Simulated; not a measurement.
# Pr2C4, PBEsol with spin-orbit coupling: a self-consistent calculation at fixed positions

Program: an electronic-structure code (development build), plane waves with its own PAW datasets. The cell is a known structure type with other elements put in, at an estimated volume. It was generated, and needn't be a real material.

## Input

Lengths are in Å, energies in eV and positions fractional. Keys for the starting density, mixing and convergence are left out.

```yaml
crystal:
  lattice:
    - [3.847544, 3.847544, 0.0]
    - [-3.847544, 3.847544, 0.0]
    - [1.923772, 1.923772, -3.215554]
  atoms:
    - { symbol: Pr, position: [0.0, 0.0, 0.0], spin: 2, spin_axis: [0.42914, -0.60342, 0.6721] }
    - { symbol: Pr, position: [0.5, 0.5, 0.0], spin: 2, spin_axis: [0.42914, -0.60342, 0.6721] }
    - { symbol: C, position: [0.4011, 0.0, 0.1978] }
    - { symbol: C, position: [0.9011, 0.5, 0.1978] }
    - { symbol: C, position: [0.0989, 0.5, 0.8022] }
    - { symbol: C, position: [0.5989, 0.0, 0.8022] }
kpoints:
  mp_grid: { grid: [4, 4, 6], shift: [0.0, 0.0, 0.0] }
magnetization:
  noncollinear: true
  spin_orbit: true
scf:
  occupations: { method: cold, width: 0.032 }
hamiltonian:
  pseudopotentials: { kind: paw_fr }
  xc: pbesol
basis:
  ecutwfc: 420
```

## Result

- Free energy: -14683.1254 eV per cell, -2447.1876 eV per atom (its zero depends on the PAW datasets)
- Energy extrapolated to zero smearing: -14683.1258 eV per cell
- Valence electrons: 42
- k-points at the start of the run: 52
- Spin: spinor wavefunctions
- Total spin moment of the cell: about (-3.3, -2.5, 0.6) μB

Electrons near each atom are the smooth valence density's integral over a sphere (radii in Å: Pr 1.40, C 1.06). The spheres may overlap, only waves up to 11 Å⁻¹ are summed, and the values aren't ionic charges. The spin moments are the program's own, under a smooth weight round each atom that overlaps its neighbours', so an atom can show some of a neighbour's spin and they needn't add up to the total.

| Atom | Electrons | Spin moment (x, y, z), μB |
|---|---|---|
| Pr 1 | 10.40 | -1.39, -1.05, 0.23 |
| Pr 2 | 10.40 | -1.39, -1.05, 0.23 |
| C 3 | 4.23 | -0.02, -0.02, 0.00 |
| C 4 | 4.23 | -0.02, -0.02, 0.00 |
| C 5 | 4.23 | -0.02, -0.02, 0.00 |
| C 6 | 4.23 | -0.02, -0.02, 0.00 |

Long-wave Fourier components of the smooth valence density, as its integral over the cell times exp(-iG·r), in electrons:

| h k l | d, Å | Re | Im |
|---|---|---|---|
| 1 1 0 | 3.302 | 4.31 | 0.00 |
| 1 1 1 | 3.302 | 4.31 | 0.00 |
| 1 -1 0 | 3.302 | 4.31 | 0.00 |
| 1 -1 1 | 3.302 | 4.31 | 0.00 |
| 0 0 1 | 3.216 | 15.1 | 0.00 |
| 0 2 0 | 2.721 | 18.3 | 0.00 |
| 2 0 1 | 2.721 | 18.3 | 0.00 |
| 0 2 1 | 2.077 | 7.13 | 0.00 |
| 0 2 -1 | 2.077 | 7.13 | 0.00 |
| 2 0 0 | 2.077 | 7.15 | 0.00 |
| 2 0 2 | 2.077 | 7.15 | 0.00 |
| 2 2 1 | 1.924 | 8.74 | 0.00 |
| 2 -2 1 | 1.924 | 8.74 | 0.00 |
| 1 1 2 | 1.873 | 4.93 | 0.00 |

This state isn't known to be the ground state. An open f shell has many self-consistent states, and a run often ends in a higher one.
